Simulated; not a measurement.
# Si2Ru3Sm, r2SCAN: a self-consistent calculation at fixed positions

Program: an electronic-structure code (development build), plane waves with its own PAW datasets. The cell is a known structure type with other elements put in, then strained and with its atoms displaced. It was generated, and needn't be a real material.

## Input

Lengths are in Å, energies in eV and positions fractional. Keys for the starting density, mixing and convergence are left out.

```yaml
crystal:
  lattice:
    - [5.939285, -0.048116, 0.054159]
    - [-3.011312, 5.223492, -0.008003]
    - [0.02932, 0.011925, 3.223054]
  atoms:
    - { symbol: Si, position: [0.345642, 0.675287, 0.980083], spin: 0.0 }
    - { symbol: Si, position: [0.658966, 0.333865, 0.019995], spin: 0.0 }
    - { symbol: Ru, position: [0.502629, 0.994007, 0.498202], spin: 2.0 }
    - { symbol: Ru, position: [0.514237, 0.521513, 0.50217], spin: -2.0 }
    - { symbol: Ru, position: [0.997786, 0.496418, 0.503242], spin: 2.0 }
    - { symbol: Sm, position: [0.997013, 0.007873, 0.010842], spin: -5.0 }
kpoints:
  mp_grid: { grid: [4, 4, 6], shift: [0.0, 0.5, 0.5] }
magnetization:
  spin_polarized: true
scf:
  occupations: { method: fermi_dirac }
hamiltonian:
  pseudopotentials: { kind: paw }
  xc: r2scan
basis:
  ecutwfc: 500
```

## Result

- Free energy: -27211.9449 eV per cell, -4535.3241 eV per atom (its zero depends on the PAW datasets)
- Energy extrapolated to zero smearing: -27211.8793 eV per cell
- Valence electrons: 72
- k-points at the start of the run: 48
- Spin: collinear
- Total spin moment of the cell: about -5.4 μB

Electrons near each atom are the smooth valence density's integral over a sphere (radii in Å: Si 1.40, Ru 1.40, Sm 1.40). The spheres may overlap, only waves up to 11 Å⁻¹ are summed, and the values aren't ionic charges. The spin moments are the program's own, from other spheres that don't overlap.

| Atom | Electrons | Spin moment, μB |
|---|---|---|
| Si 1 | 4.37 | 0.00 |
| Si 2 | 4.19 | 0.00 |
| Ru 3 | 15.50 | 0.09 |
| Ru 4 | 15.51 | 0.10 |
| Ru 5 | 15.41 | 0.12 |
| Sm 6 | 13.67 | -5.54 |

Long-wave Fourier components of the smooth valence density, as its integral over the cell times exp(-iG·r), in electrons:

| h k l | d, Å | Re | Im |
|---|---|---|---|
| 0 1 0 | 5.199 | -3.26 | 1.48 |
| 1 -1 0 | 5.193 | -3.32 | 2.30 |
| 1 0 0 | 5.121 | -3.65 | 1.89 |
| 0 0 1 | 3.223 | -19.1 | -0.39 |
| 1 -2 0 | 3.015 | 1.09 | -0.04 |
| 1 1 0 | 2.972 | 0.65 | -3.05 |
| 2 -1 0 | 2.969 | 0.83 | 0.42 |
| 1 -1 1 | 2.753 | 15.9 | -0.94 |
| 1 0 1 | 2.752 | 16.1 | -1.30 |
| 0 1 1 | 2.748 | 15.7 | -2.65 |
| 0 1 -1 | 2.730 | 16.1 | -0.75 |
| 1 -1 -1 | 2.723 | 16.0 | 0.06 |
| 1 0 -1 | 2.704 | 15.5 | -0.51 |
| 0 2 0 | 2.599 | 31.3 | -1.88 |

This state isn't known to be the ground state. An open f shell has many self-consistent states, and a run often ends in a higher one.
